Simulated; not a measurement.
# Ba2O6NaOs, r2SCAN: a self-consistent calculation at fixed positions

Program: an electronic-structure code (development build), plane waves with its own PAW datasets. The cell is strained, with displaced atoms. It was generated, and needn't be a real material.

## Input

Lengths are in Å, energies in eV and positions fractional. Keys for the starting density, mixing and convergence are left out.

```yaml
crystal:
  lattice:
    - [0.052495, 4.112993, 4.173204]
    - [4.213741, -0.028722, 4.254421]
    - [4.120033, 4.100502, 0.064986]
  atoms:
    - { symbol: Ba, position: [0.25772, 0.275074, 0.221457] }
    - { symbol: Ba, position: [0.732573, 0.734607, 0.770189] }
    - { symbol: O, position: [0.807003, 0.197882, 0.212796] }
    - { symbol: O, position: [0.238003, 0.757152, 0.206183] }
    - { symbol: O, position: [0.211031, 0.796794, 0.767338] }
    - { symbol: O, position: [0.773215, 0.218118, 0.781626] }
    - { symbol: O, position: [0.222026, 0.22513, 0.753547] }
    - { symbol: O, position: [0.757269, 0.750885, 0.236819] }
    - { symbol: Na, position: [0.483329, 0.515936, 0.49357] }
    - { symbol: Os, position: [0.002131, 0.968435, 0.033785] }
kpoints:
  mp_grid: { grid: [4, 4, 4], shift: [0.0, 0.0, 0.0] }
magnetization:
  spin_polarized: false
scf:
  occupations: { method: fermi_dirac }
  lower_state_search: "off"
hamiltonian:
  pseudopotentials: { kind: paw }
  xc: r2scan
basis:
  ecutwfc: 500
```

## Result

- Free energy: -28231.3300 eV per cell, -2823.1330 eV per atom (its zero depends on the PAW datasets)
- Energy extrapolated to zero smearing: -28231.2431 eV per cell
- Valence electrons: 81
- k-points at the start of the run: 36
- Spin: not polarised

Electrons near each atom are the smooth valence density's integral over a sphere (radii in Å: Ba 1.40, O 0.95, Na 1.40, Os 1.40). The spheres may overlap, only waves up to 11 Å⁻¹ are summed, and the values aren't ionic charges.

| Atom | Electrons |
|---|---|
| Ba 1 | 7.35 |
| Ba 2 | 7.35 |
| O 3 | 5.88 |
| O 4 | 5.93 |
| O 5 | 5.78 |
| O 6 | 5.69 |
| O 7 | 5.68 |
| O 8 | 5.70 |
| Na 9 | 8.62 |
| Os 10 | 16.82 |

Long-wave Fourier components of the smooth valence density, as the integral over the cell of the density times exp(-iG·r), in electrons:

| h k l | d, Å | Re | Im |
|---|---|---|---|
| 0 1 0 | 4.867 | 8.23 | 3.32 |
| 1 1 1 | 4.822 | 11.0 | 0.03 |
| 1 0 0 | 4.742 | 9.03 | -1.11 |
| 0 0 1 | 4.723 | 10.9 | -2.30 |
| 1 1 0 | 4.179 | 18.6 | 0.68 |
| 0 1 1 | 4.139 | 19.6 | 1.06 |
| 1 0 1 | 4.121 | 18.6 | -1.00 |
| 1 2 1 | 2.994 | 14.3 | 0.05 |
| 0 1 -1 | 2.940 | 12.3 | 1.00 |
| 1 -1 0 | 2.935 | 14.4 | 1.36 |
| 2 1 1 | 2.929 | 13.5 | -1.71 |
| 1 1 2 | 2.906 | 13.7 | -1.01 |
| 1 0 -1 | 2.890 | 13.2 | 2.12 |
| 1 2 0 | 2.544 | 3.63 | 2.96 |

This state isn't known to be the ground state.
